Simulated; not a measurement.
# F6Yb2, PBE: a self-consistent calculation at fixed positions

Program: an electronic-structure code (development build), plane waves with its own PAW datasets. The cell is a known structure type with other elements put in, at an estimated volume. It was generated, and needn't be a real material.

## Input

Lengths are in Å, energies in eV and positions fractional. Keys for the starting density, mixing and convergence are left out.

```yaml
crystal:
  lattice:
    - [4.04532836, 3.20495223, 0.0]
    - [4.04532836, -3.20495223, 0.0]
    - [1.99151184, 0.0, -4.59111192]
  atoms:
    - { symbol: F, position: [0.0105, 0.0105, 0.6906] }
    - { symbol: F, position: [0.9895, 0.9895, 0.3094] }
    - { symbol: Yb, position: [0.3382, 0.3382, 0.8523] }
    - { symbol: Yb, position: [0.6618, 0.6618, 0.1477] }
    - { symbol: F, position: [0.3964, 0.8844, 0.6795] }
    - { symbol: F, position: [0.1156, 0.6036, 0.3205] }
    - { symbol: F, position: [0.6036, 0.1156, 0.3205] }
    - { symbol: F, position: [0.8844, 0.3964, 0.6795] }
kpoints:
  mp_grid: { grid: [4, 4, 4], shift: [0.0, 0.0, 0.0] }
magnetization:
  spin_polarized: true
scf:
  occupations: { method: cold, width: 0.0248 }
hamiltonian:
  pseudopotentials: { kind: paw }
  xc: pbe
total_charge: 1
basis:
  ecutwfc: 420
```

## Result

- Free energy: -32444.2022 eV per cell, -4055.5253 eV per atom (its zero depends on the PAW datasets)
- Energy extrapolated to zero smearing: -32444.2039 eV per cell
- Valence electrons: 89
- k-points at the start of the run: 24
- Spin: collinear
- Total spin moment of the cell: about 3.0 μB

Electrons near each atom are the smooth valence density's integral over a sphere (radii in Å: F 0.96, Yb 1.40). The spheres may overlap, only waves up to 11 Å⁻¹ are summed, and the values aren't ionic charges. The spin moments are the program's own, from other spheres that don't overlap.

| Atom | Electrons | Spin moment, μB |
|---|---|---|
| F 1 | 6.45 | 0.64 |
| F 2 | 6.45 | 0.64 |
| Yb 3 | 21.63 | 0.34 |
| Yb 4 | 21.63 | 0.34 |
| F 5 | 6.57 | 0.25 |
| F 6 | 6.57 | 0.25 |
| F 7 | 6.57 | 0.25 |
| F 8 | 6.57 | 0.25 |

Long-wave Fourier components of the smooth valence density, as its integral over the cell times exp(-iG·r), in electrons:

| h k l | d, Å | Re | Im |
|---|---|---|---|
| 0 1 0 | 4.851 | -8.86 | 0.00 |
| 1 0 0 | 4.851 | -8.86 | 0.00 |
| 0 0 1 | 4.591 | 8.08 | 0.00 |
| 0 1 1 | 3.876 | 9.39 | 0.00 |
| 1 0 1 | 3.876 | 9.39 | 0.00 |
| 1 1 0 | 3.711 | -9.00 | 0.00 |
| 1 1 1 | 3.693 | -15.1 | 0.00 |
| 1 -1 0 | 3.205 | 22.7 | 0.00 |
| 0 1 -1 | 2.971 | -36.2 | 0.00 |
| 1 0 -1 | 2.971 | -36.2 | 0.00 |
| 1 -1 1 | 2.628 | 23.1 | 0.00 |
| 1 -1 -1 | 2.628 | 23.1 | 0.00 |
| 1 2 1 | 2.461 | 17.1 | 0.00 |
| 2 1 1 | 2.461 | 17.1 | 0.00 |

This state isn't known to be the ground state.
